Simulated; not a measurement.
# Os4As8, PBE: a self-consistent calculation at fixed positions

Program: an electronic-structure code (development build), plane waves with its own PAW datasets. The cell is a known structure type with other elements put in, then strained and with its atoms displaced. It was generated, and needn't be a real material.

## Input

Lengths are in Å, energies in eV and positions fractional. Keys for the starting density, mixing and convergence are left out.

```yaml
crystal:
  lattice:
    - [5.998564, 0.003663, -0.01032]
    - [0.003663, 5.999663, 0.039539]
    - [-0.01032, 0.039539, 5.998437]
  atoms:
    - { symbol: Os, position: [0.014195, 0.026462, 0.026652] }
    - { symbol: Os, position: [0.501865, 0.997131, 0.511224] }
    - { symbol: Os, position: [0.511498, 0.509503, 0.9864] }
    - { symbol: Os, position: [0.020664, 0.505551, 0.494282] }
    - { symbol: As, position: [0.37866, 0.366566, 0.396166] }
    - { symbol: As, position: [0.113345, 0.617223, 0.844578] }
    - { symbol: As, position: [0.873093, 0.10905, 0.613182] }
    - { symbol: As, position: [0.621568, 0.88643, 0.119732] }
    - { symbol: As, position: [0.635979, 0.635953, 0.633096] }
    - { symbol: As, position: [0.885519, 0.356247, 0.111061] }
    - { symbol: As, position: [0.110406, 0.911795, 0.367815] }
    - { symbol: As, position: [0.382358, 0.110293, 0.908307] }
kpoints:
  mp_grid: { grid: [3, 3, 3], shift: [0.5, 0.5, 0.0] }
magnetization:
  spin_polarized: false
scf:
  occupations: { method: fermi_dirac }
  lower_state_search: "off"
hamiltonian:
  pseudopotentials: { kind: paw }
  xc: pbe
basis:
  ecutwfc: 420
```

## Result

- Free energy: -84383.6873 eV per cell, -7031.9739 eV per atom (its zero depends on the PAW datasets)
- Energy extrapolated to zero smearing: -84383.5371 eV per cell
- Valence electrons: 184
- k-points at the start of the run: 14
- Spin: not polarised

Electrons near each atom are the smooth valence density's integral over a sphere (radii in Å: Os 1.40, As 1.40). The spheres may overlap, only waves up to 11 Å⁻¹ are summed, and the values aren't ionic charges.

| Atom | Electrons |
|---|---|
| Os 1 | 15.39 |
| Os 2 | 15.10 |
| Os 3 | 14.96 |
| Os 4 | 15.08 |
| As 5 | 14.26 |
| As 6 | 14.25 |
| As 7 | 14.28 |
| As 8 | 14.33 |
| As 9 | 14.36 |
| As 10 | 14.50 |
| As 11 | 14.56 |
| As 12 | 14.41 |

Long-wave Fourier components of the smooth valence density, as the integral over the cell of the density times exp(-iG·r), in electrons:

| h k l | d, Å | Re | Im |
|---|---|---|---|
| 0 1 0 | 5.999 | 6.07 | -3.34 |
| 1 0 0 | 5.998 | 1.65 | 0.33 |
| 0 0 1 | 5.998 | -0.23 | 0.65 |
| 0 1 1 | 4.270 | -4.85 | -10.8 |
| 1 0 -1 | 4.249 | -0.56 | 4.75 |
| 1 1 0 | 4.245 | -3.35 | -2.96 |
| 1 -1 0 | 4.239 | 2.27 | 3.91 |
| 1 0 1 | 4.234 | -3.89 | -2.01 |
| 0 1 -1 | 4.214 | 7.22 | 5.20 |
| 1 -1 -1 | 3.481 | 6.24 | 2.95 |
| 1 1 1 | 3.476 | 6.27 | -12.3 |
| 1 1 -1 | 3.454 | 11.9 | -6.33 |
| 1 -1 1 | 3.443 | 5.58 | -4.90 |
| 0 2 0 | 3.000 | 41.8 | -5.44 |

This state isn't known to be the ground state.
